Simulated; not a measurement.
# SrHg, PBE: a self-consistent calculation at fixed positions

Program: an electronic-structure code (development build), plane waves with its own PAW datasets. The cell is a known structure type with other elements put in, at an estimated volume. It was generated, and needn't be a real material.

## Input

Lengths are in Å, energies in eV and positions fractional. Keys for the starting density, mixing and convergence are left out.

```yaml
crystal:
  lattice:
    - [0.0, 3.116805, 3.116805]
    - [3.116805, 0.0, 3.116805]
    - [3.116805, 3.116805, 0.0]
  atoms:
    - { symbol: Sr, position: [0.0, 0.0, 0.0] }
    - { symbol: Hg, position: [0.5, 0.5, 0.5] }
kpoints:
  mp_grid: { grid: [5, 5, 5], shift: [0.0, 0.0, 0.0] }
magnetization:
  spin_polarized: false
scf:
  occupations: { method: fermi_dirac }
  lower_state_search: "off"
hamiltonian:
  pseudopotentials: { kind: paw }
  xc: pbe
basis:
  ecutwfc: 420
```

## Result

- Free energy: -17358.2416 eV per cell, -8679.1208 eV per atom (its zero depends on the PAW datasets)
- Energy extrapolated to zero smearing: -17358.2155 eV per cell
- Valence electrons: 30
- k-points at the start of the run: 10
- Spin: not polarised

Electrons near each atom are the smooth valence density's integral over a sphere (radii in Å: Sr 1.40, Hg 1.40). The spheres may overlap, only waves up to 11 Å⁻¹ are summed, and the values aren't ionic charges.

| Atom | Electrons |
|---|---|
| Sr 1 | 8.09 |
| Hg 2 | 18.68 |

Long-wave Fourier components of the smooth valence density, as its integral over the cell times exp(-iG·r), in electrons:

| h k l | d, Å | Re | Im |
|---|---|---|---|
| 0 0 1 | 3.599 | -8.69 | 0.00 |
| 0 1 0 | 3.599 | -8.69 | 0.00 |
| 1 0 0 | 3.599 | -8.69 | 0.00 |
| 1 1 1 | 3.599 | -8.69 | 0.00 |
| 0 1 1 | 3.117 | 17.6 | 0.00 |
| 1 0 1 | 3.117 | 17.6 | 0.00 |
| 1 1 0 | 3.117 | 17.6 | 0.00 |
| 0 1 -1 | 2.204 | 11.8 | 0.00 |
| 1 0 -1 | 2.204 | 11.8 | 0.00 |
| 1 1 2 | 2.204 | 11.8 | 0.00 |
| 1 2 1 | 2.204 | 11.8 | 0.00 |
| 1 -1 0 | 2.204 | 11.8 | 0.00 |
| 2 1 1 | 2.204 | 11.8 | 0.00 |
| 0 1 2 | 1.879 | -4.98 | 0.00 |

This state isn't known to be the ground state.
